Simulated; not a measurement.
# As3Cr, PBE: a self-consistent calculation at fixed positions

Program: an electronic-structure code (development build), plane waves with its own PAW datasets. The cell is a known structure type with other elements put in, at an estimated volume. It was generated, and needn't be a real material.

## Input

Lengths are in Å, energies in eV and positions fractional. Keys for the starting density, mixing and convergence are left out.

```yaml
crystal:
  lattice:
    - [4.174742, 0.0, 0.0]
    - [0.0, 4.174742, 0.0]
    - [0.0, 0.0, 4.174742]
  atoms:
    - { symbol: As, position: [0.0, 0.5, 0.5] }
    - { symbol: As, position: [0.5, 0.0, 0.5] }
    - { symbol: As, position: [0.5, 0.5, 0.0] }
    - { symbol: Cr, position: [0.0, 0.0, 0.0] }
kpoints:
  mp_grid: { grid: [4, 4, 4], shift: [0.0, 0.0, 0.0] }
magnetization:
  spin_polarized: false
scf:
  occupations: { method: gaussian, width: 0.137 }
  lower_state_search: "off"
hamiltonian:
  pseudopotentials: { kind: paw }
  xc: pbe
basis:
  ecutwfc: 420
```

## Result

- Free energy: -17943.2454 eV per cell, -4485.8113 eV per atom (its zero depends on the PAW datasets)
- Energy extrapolated to zero smearing: -17943.1886 eV per cell
- Valence electrons: 59
- k-points at the start of the run: 10
- Spin: not polarised

Electrons near each atom are the smooth valence density's integral over a sphere (radii in Å: As 1.40, Cr 1.40). The spheres may overlap, only waves up to 11 Å⁻¹ are summed, and the values aren't ionic charges.

| Atom | Electrons |
|---|---|
| As 1 | 13.86 |
| As 2 | 13.86 |
| As 3 | 13.86 |
| Cr 4 | 12.94 |

Long-wave Fourier components of the smooth valence density, as its integral over the cell times exp(-iG·r), in electrons:

| h k l | d, Å | Re | Im |
|---|---|---|---|
| 0 0 1 | 4.175 | -0.76 | 0.00 |
| 0 1 0 | 4.175 | -0.76 | 0.00 |
| 1 0 0 | 4.175 | -0.76 | 0.00 |
| 0 1 1 | 2.952 | -0.67 | 0.00 |
| 0 1 -1 | 2.952 | -0.67 | 0.00 |
| 1 0 1 | 2.952 | -0.67 | 0.00 |
| 1 0 -1 | 2.952 | -0.67 | 0.00 |
| 1 1 0 | 2.952 | -0.67 | 0.00 |
| 1 -1 0 | 2.952 | -0.67 | 0.00 |
| 1 1 1 | 2.410 | 33.4 | 0.00 |
| 1 1 -1 | 2.410 | 33.4 | 0.00 |
| 1 -1 1 | 2.410 | 33.4 | 0.00 |
| 1 -1 -1 | 2.410 | 33.4 | 0.00 |
| 0 0 2 | 2.087 | 29.3 | 0.00 |

This state isn't known to be the ground state.
